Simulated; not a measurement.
# Sn2H8, PBE: a self-consistent calculation at fixed positions

Program: an electronic-structure code (development build), plane waves with its own PAW datasets. The cell is strained, with displaced atoms. It was generated, and needn't be a real material.

## Input

Lengths are in Å, energies in eV and positions fractional. Keys for the starting density, mixing and convergence are left out.

```yaml
crystal:
  lattice:
    - [-0.075573, 4.431411, -0.025522]
    - [4.232616, -2.289446, 0.012829]
    - [-0.182726, 2.261117, -7.397267]
  atoms:
    - { symbol: Sn, position: [0.881345, 0.699357, 0.753607] }
    - { symbol: Sn, position: [0.018331, 0.210735, 0.268926] }
    - { symbol: H, position: [0.954634, 0.441404, 0.812228] }
    - { symbol: H, position: [0.338864, 0.027792, 0.65339] }
    - { symbol: H, position: [0.018128, 0.56557, 0.224475] }
    - { symbol: H, position: [0.674233, 0.947912, 0.317364] }
    - { symbol: H, position: [0.739479, 0.602728, 0.591721] }
    - { symbol: H, position: [0.669822, 0.830659, 0.9173] }
    - { symbol: H, position: [0.300378, 0.361459, 0.394197] }
    - { symbol: H, position: [0.364119, 0.164664, 0.079593] }
kpoints:
  mp_grid: { grid: [5, 4, 3], shift: [0.0, 0.0, 0.5] }
magnetization:
  spin_polarized: false
scf:
  occupations: { method: fermi_dirac }
  lower_state_search: "off"
hamiltonian:
  pseudopotentials: { kind: paw }
  xc: pbe
basis:
  ecutwfc: 420
```

## Result

- Free energy: -12170.3381 eV per cell, -1217.0338 eV per atom (its zero depends on the PAW datasets)
- Energy extrapolated to zero smearing: -12170.3381 eV per cell
- Valence electrons: 36
- k-points at the start of the run: 31
- Spin: not polarised

Electrons near each atom are the smooth valence density's integral over a sphere (radii in Å: Sn 1.40, H 0.66). The spheres may overlap, only waves up to 11 Å⁻¹ are summed, and the values aren't ionic charges.

| Atom | Electrons |
|---|---|
| Sn 1 | 12.90 |
| Sn 2 | 12.80 |
| H 3 | 0.72 |
| H 4 | 0.61 |
| H 5 | 0.63 |
| H 6 | 0.84 |
| H 7 | 0.80 |
| H 8 | 0.72 |
| H 9 | 0.71 |
| H 10 | 0.61 |

Long-wave Fourier components of the smooth valence density, as its integral over the cell times exp(-iG·r), in electrons:

| h k l | d, Å | Re | Im |
|---|---|---|---|
| 0 0 1 | 7.384 | -1.49 | -0.10 |
| 0 1 0 | 4.192 | -1.05 | -0.17 |
| 1 -1 1 | 3.856 | 17.8 | -0.61 |
| 1 -1 0 | 3.818 | 7.41 | -0.32 |
| 1 0 1 | 3.737 | -8.94 | -1.81 |
| 1 0 0 | 3.735 | 16.1 | 5.56 |
| 0 0 2 | 3.692 | -19.5 | 2.84 |
| 0 1 -1 | 3.676 | 18.7 | 6.50 |
| 0 1 1 | 3.616 | -18.2 | -3.91 |
| 1 -1 2 | 3.122 | -9.03 | 0.77 |
| 1 -1 -1 | 3.063 | -16.9 | -1.17 |
| 1 0 2 | 3.040 | -16.3 | -2.32 |
| 1 0 -1 | 3.037 | 6.52 | 2.37 |
| 0 1 -2 | 2.798 | -0.33 | -0.20 |

This state isn't known to be the ground state.
